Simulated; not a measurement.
# Al2O2Cl2, a composed functional: a self-consistent calculation at fixed positions

Program: an electronic-structure code (development build), plane waves with its own PAW datasets. The cell is strained, with displaced atoms. It was generated, and needn't be a real material.

## Input

Lengths are in Å, energies in eV and positions fractional. Keys for the starting density, mixing and convergence are left out.

```yaml
crystal:
  lattice:
    - [3.663962, -0.003145, 0.00353]
    - [-0.003136, 3.652438, -0.003484]
    - [0.00748, -0.007403, 7.767722]
  atoms:
    - { symbol: Al, position: [0.002076, 0.515801, 0.076246] }
    - { symbol: Al, position: [0.479014, 0.986498, 0.913602] }
    - { symbol: O, position: [0.987063, 0.992996, 0.922218] }
    - { symbol: O, position: [0.502365, 0.526022, 0.06688] }
    - { symbol: Cl, position: [0.022846, 0.974822, 0.285391] }
    - { symbol: Cl, position: [0.511536, 0.471551, 0.689916] }
kpoints:
  mp_grid: { grid: [5, 5, 3], shift: [0.5, 0.0, 0.0] }
magnetization:
  spin_polarized: false
scf:
  occupations: { method: fermi_dirac }
  lower_state_search: "off"
hamiltonian:
  pseudopotentials: { kind: paw }
  xc: { exchange: r2scan, correlation: pbe }
basis:
  ecutwfc: 500
```

## Result

- Free energy: -4394.0787 eV per cell, -732.3465 eV per atom (its zero depends on the PAW datasets)
- Energy extrapolated to zero smearing: -4394.0787 eV per cell
- Valence electrons: 32
- k-points at the start of the run: 38
- Spin: not polarised

Electrons near each atom are the smooth valence density's integral over a sphere (radii in Å: Al 1.40, O 0.95, Cl 1.28). The spheres may overlap, only waves up to 11 Å⁻¹ are summed, and the values aren't ionic charges.

| Atom | Electrons |
|---|---|
| Al 1 | 2.91 |
| Al 2 | 2.85 |
| O 3 | 5.86 |
| O 4 | 5.86 |
| Cl 5 | 6.29 |
| Cl 6 | 6.25 |

Long-wave Fourier components of the smooth valence density, as its integral over the cell times exp(-iG·r), in electrons:

| h k l | d, Å | Re | Im |
|---|---|---|---|
| 0 0 1 | 7.768 | 10.4 | 0.20 |
| 0 0 2 | 3.884 | -0.54 | -0.75 |
| 1 0 0 | 3.664 | -0.03 | 0.05 |
| 0 1 0 | 3.652 | 0.08 | 1.14 |
| 1 0 1 | 3.316 | -0.48 | -3.51 |
| 1 0 -1 | 3.311 | 1.41 | 4.20 |
| 0 1 -1 | 3.308 | -1.07 | 4.03 |
| 0 1 1 | 3.303 | 2.02 | -1.70 |
| 1 0 2 | 2.668 | -0.83 | 9.68 |
| 0 1 -2 | 2.663 | -0.78 | -9.41 |
| 1 0 -2 | 2.663 | -0.97 | -8.80 |
| 0 1 2 | 2.658 | -1.09 | 10.5 |
| 0 0 3 | 2.589 | 5.74 | 1.13 |
| 1 -1 0 | 2.589 | 13.3 | -0.79 |

This state isn't known to be the ground state.
